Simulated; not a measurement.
# MoRb2Cl6, r2SCAN: a self-consistent calculation at fixed positions

Program: an electronic-structure code (development build), plane waves with its own PAW datasets. The cell is a known structure type with other elements put in, at an estimated volume. It was generated, and needn't be a real material.

## Input

Lengths are in Å, energies in eV and positions fractional. Keys for the starting density, mixing and convergence are left out.

```yaml
crystal:
  lattice:
    - [0.0, 5.11834561, 5.11834561]
    - [5.11834561, 0.0, 5.11834561]
    - [5.11834561, 5.11834561, 0.0]
  atoms:
    - { symbol: Mo, position: [0.0, 0.0, 0.0], spin: -0.64 }
    - { symbol: Rb, position: [0.25, 0.25, 0.25] }
    - { symbol: Rb, position: [0.75, 0.75, 0.75] }
    - { symbol: Cl, position: [0.769291544, 0.230708456, 0.230708456] }
    - { symbol: Cl, position: [0.230708456, 0.769291544, 0.769291544] }
    - { symbol: Cl, position: [0.230708456, 0.769291544, 0.230708456] }
    - { symbol: Cl, position: [0.769291544, 0.230708456, 0.769291544] }
    - { symbol: Cl, position: [0.230708456, 0.230708456, 0.769291544] }
    - { symbol: Cl, position: [0.769291544, 0.769291544, 0.230708456] }
kpoints:
  mp_grid: { grid: [3, 3, 3], shift: [0.0, 0.0, 0.0] }
magnetization:
  spin_polarized: true
scf:
  occupations: { method: fermi_dirac }
  lower_state_search: "off"
hamiltonian:
  pseudopotentials: { kind: paw }
  xc: r2scan
basis:
  ecutwfc: 500
```

## Result

- Free energy: -18040.1786 eV per cell, -2004.4643 eV per atom (its zero depends on the PAW datasets)
- Valence electrons: 74
- Spin: collinear
- Total spin moment of the cell: about -2.0 μB

Electrons near each atom are the smooth valence density's integral over a sphere (radii in Å: Mo 1.40, Rb 1.40, Cl 1.28). The spheres may overlap, only waves up to 11 Å⁻¹ are summed, and the values aren't ionic charges. The spin moments are the program's own, from other spheres that don't overlap.

| Atom | Electrons | Spin moment, μB |
|---|---|---|
| Mo 1 | 12.63 | -1.37 |
| Rb 2 | 7.43 | 0.00 |
| Rb 3 | 7.43 | 0.00 |
| Cl 4 | 6.27 | -0.01 |
| Cl 5 | 6.27 | -0.01 |
| Cl 6 | 6.27 | -0.01 |
| Cl 7 | 6.27 | -0.01 |
| Cl 8 | 6.27 | -0.01 |
| Cl 9 | 6.27 | -0.01 |

Long-wave Fourier components of the smooth valence density, as its integral over the cell times exp(-iG·r), in electrons:

| h k l | d, Å | Re | Im |
|---|---|---|---|
| 0 0 1 | 5.910 | 15.8 | 0.00 |
| 0 1 0 | 5.910 | 15.8 | 0.00 |
| 1 0 0 | 5.910 | 15.8 | 0.00 |
| 1 1 1 | 5.910 | 15.8 | 0.00 |
| 0 1 1 | 5.118 | 9.34 | 0.00 |
| 1 0 1 | 5.118 | 9.34 | 0.00 |
| 1 1 0 | 5.118 | 9.34 | 0.00 |
| 0 1 -1 | 3.619 | 10.8 | 0.00 |
| 1 0 -1 | 3.619 | 10.8 | 0.00 |
| 1 1 2 | 3.619 | 10.8 | 0.00 |
| 1 -1 0 | 3.619 | 10.8 | 0.00 |
| 1 2 1 | 3.619 | 10.8 | 0.00 |
| 2 1 1 | 3.619 | 10.8 | 0.00 |
| 0 1 2 | 3.087 | 6.91 | 0.00 |

This state isn't known to be the ground state.
